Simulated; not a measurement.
# P2, PBE: a self-consistent calculation at fixed positions

Program: an electronic-structure code (development build), plane waves with its own PAW datasets. The system is an isolated atom, molecule or cluster in a periodic box.

## Input

Lengths are in Å, energies in eV and positions fractional. Keys for the starting density, mixing and convergence are left out.

```yaml
crystal:
  lattice:
    - [8.850674, 0.0, 0.0]
    - [0.0, 11.6519, 0.0]
    - [0.0, 0.0, 8.215787]
  atoms:
    - { symbol: P, position: [0.096099, 0.770884, 0.272766] }
    - { symbol: P, position: [0.902532, 0.576127, 0.313592] }
kpoints:
  mp_grid: { grid: [1, 1, 1], shift: [0.0, 0.0, 0.0] }
magnetization:
  spin_polarized: false
scf:
  occupations: { method: fermi_dirac }
  lower_state_search: "off"
hamiltonian:
  pseudopotentials: { kind: paw }
  xc: pbe
basis:
  ecutwfc: 420
```

## Result

- Free energy: -1505.0219 eV per cell, -752.5109 eV per atom (its zero depends on the PAW datasets)
- Energy extrapolated to zero smearing: -1504.9982 eV per cell
- Valence electrons: 10
- k-points at the start of the run: 1
- Spin: not polarised

Electrons near each atom are the smooth valence density's integral over a sphere (radii in Å: P 1.39). The spheres may overlap, only waves up to 11 Å⁻¹ are summed, and the values aren't ionic charges.

| Atom | Electrons |
|---|---|
| P 1 | 3.69 |
| P 2 | 3.69 |

Long-wave Fourier components of the smooth valence density, as its integral over the cell times exp(-iG·r), in electrons:

| h k l | d, Å | Re | Im |
|---|---|---|---|
| 0 1 0 | 11.652 | -3.53 | 6.77 |
| 1 0 0 | 8.851 | 7.24 | 0.03 |
| 0 0 1 | 8.216 | -2.28 | -8.19 |
| 1 1 0 | 7.048 | -1.39 | 2.63 |
| 1 -1 0 | 7.048 | -3.72 | -7.21 |
| 0 1 1 | 6.715 | 6.90 | 1.47 |
| 0 1 -1 | 6.715 | -4.33 | -4.05 |
| 1 0 1 | 6.021 | -1.77 | -6.46 |
| 1 0 -1 | 6.021 | -1.53 | 5.42 |
| 0 2 0 | 5.826 | -1.52 | -2.18 |
| 1 1 1 | 5.349 | 3.25 | 0.70 |
| 1 1 -1 | 5.349 | -1.24 | -1.17 |
| 1 -1 1 | 5.349 | -5.08 | 4.71 |
| 1 -1 -1 | 5.349 | 6.78 | -1.41 |

This state isn't known to be the ground state.
